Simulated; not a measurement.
# K2OsCl6, a composed functional: a self-consistent calculation at fixed positions

Program: an electronic-structure code (development build), plane waves with its own PAW datasets. The cell is disordered. It was generated, and needn't be a real material.

## Input

Lengths are in Å, energies in eV and positions fractional. Keys for the starting density, mixing and convergence are left out.

```yaml
crystal:
  lattice:
    - [6.435368, -0.775059, -0.519189]
    - [0.318511, 5.869112, -0.706738]
    - [0.297349, -0.645952, 6.176847]
  atoms:
    - { symbol: K, position: [0.169149, 0.881504, 0.057163] }
    - { symbol: K, position: [0.971375, 0.494946, 0.460668] }
    - { symbol: Os, position: [0.76893, 0.31785, 0.916566] }
    - { symbol: Cl, position: [0.414682, 0.76071, 0.464361] }
    - { symbol: Cl, position: [0.610969, 0.735632, 0.811503] }
    - { symbol: Cl, position: [0.352109, 0.382148, 0.011672] }
    - { symbol: Cl, position: [0.709259, 0.812893, 0.217029] }
    - { symbol: Cl, position: [0.112705, 0.035981, 0.598634] }
    - { symbol: Cl, position: [0.508161, 0.192645, 0.51567] }
kpoints:
  mp_grid: { grid: [3, 3, 3], shift: [0.5, 0.5, 0.5] }
magnetization:
  spin_polarized: false
scf:
  occupations: { method: fermi_dirac, width: 0.1295 }
  lower_state_search: "off"
hamiltonian:
  pseudopotentials: { kind: paw }
  xc: { exchange: { pbe: 0.8, rpw86: 0.2 }, correlation: pbesol }
basis:
  ecutwfc: 420
```

## Result

- Free energy: -21015.1565 eV per cell, -2335.0174 eV per atom (its zero depends on the PAW datasets)
- Energy extrapolated to zero smearing: -21014.8228 eV per cell
- Valence electrons: 76
- k-points at the start of the run: 14
- Spin: not polarised

Electrons near each atom are the smooth valence density's integral over a sphere (radii in Å: K 1.40, Os 1.40, Cl 1.28). The spheres may overlap, only waves up to 11 Å⁻¹ are summed, and the values aren't ionic charges.

| Atom | Electrons |
|---|---|
| K 1 | 7.82 |
| K 2 | 7.83 |
| Os 3 | 14.08 |
| Cl 4 | 6.11 |
| Cl 5 | 6.05 |
| Cl 6 | 6.11 |
| Cl 7 | 6.09 |
| Cl 8 | 6.13 |
| Cl 9 | 6.07 |

Long-wave Fourier components of the smooth valence density, as the integral over the cell of the density times exp(-iG·r), in electrons:

| h k l | d, Å | Re | Im |
|---|---|---|---|
| 1 0 0 | 6.489 | -3.61 | 6.60 |
| 0 0 1 | 6.064 | 4.37 | 4.36 |
| 0 1 0 | 5.766 | -1.95 | -1.36 |
| 0 1 -1 | 4.731 | -12.6 | -3.41 |
| 1 0 -1 | 4.504 | 4.09 | 8.22 |
| 1 -1 0 | 4.447 | -6.99 | -6.30 |
| 1 0 1 | 4.360 | -5.55 | 5.47 |
| 1 1 0 | 4.185 | 5.40 | -11.2 |
| 1 -1 1 | 3.869 | 4.55 | -4.07 |
| 0 1 1 | 3.782 | 5.53 | -5.91 |
| 1 1 -1 | 3.779 | 6.65 | -6.67 |
| 1 -1 -1 | 3.357 | 0.90 | -1.24 |
| 2 0 0 | 3.245 | -4.81 | -3.03 |
| 1 1 1 | 3.185 | 18.4 | 6.06 |

This state isn't known to be the ground state.
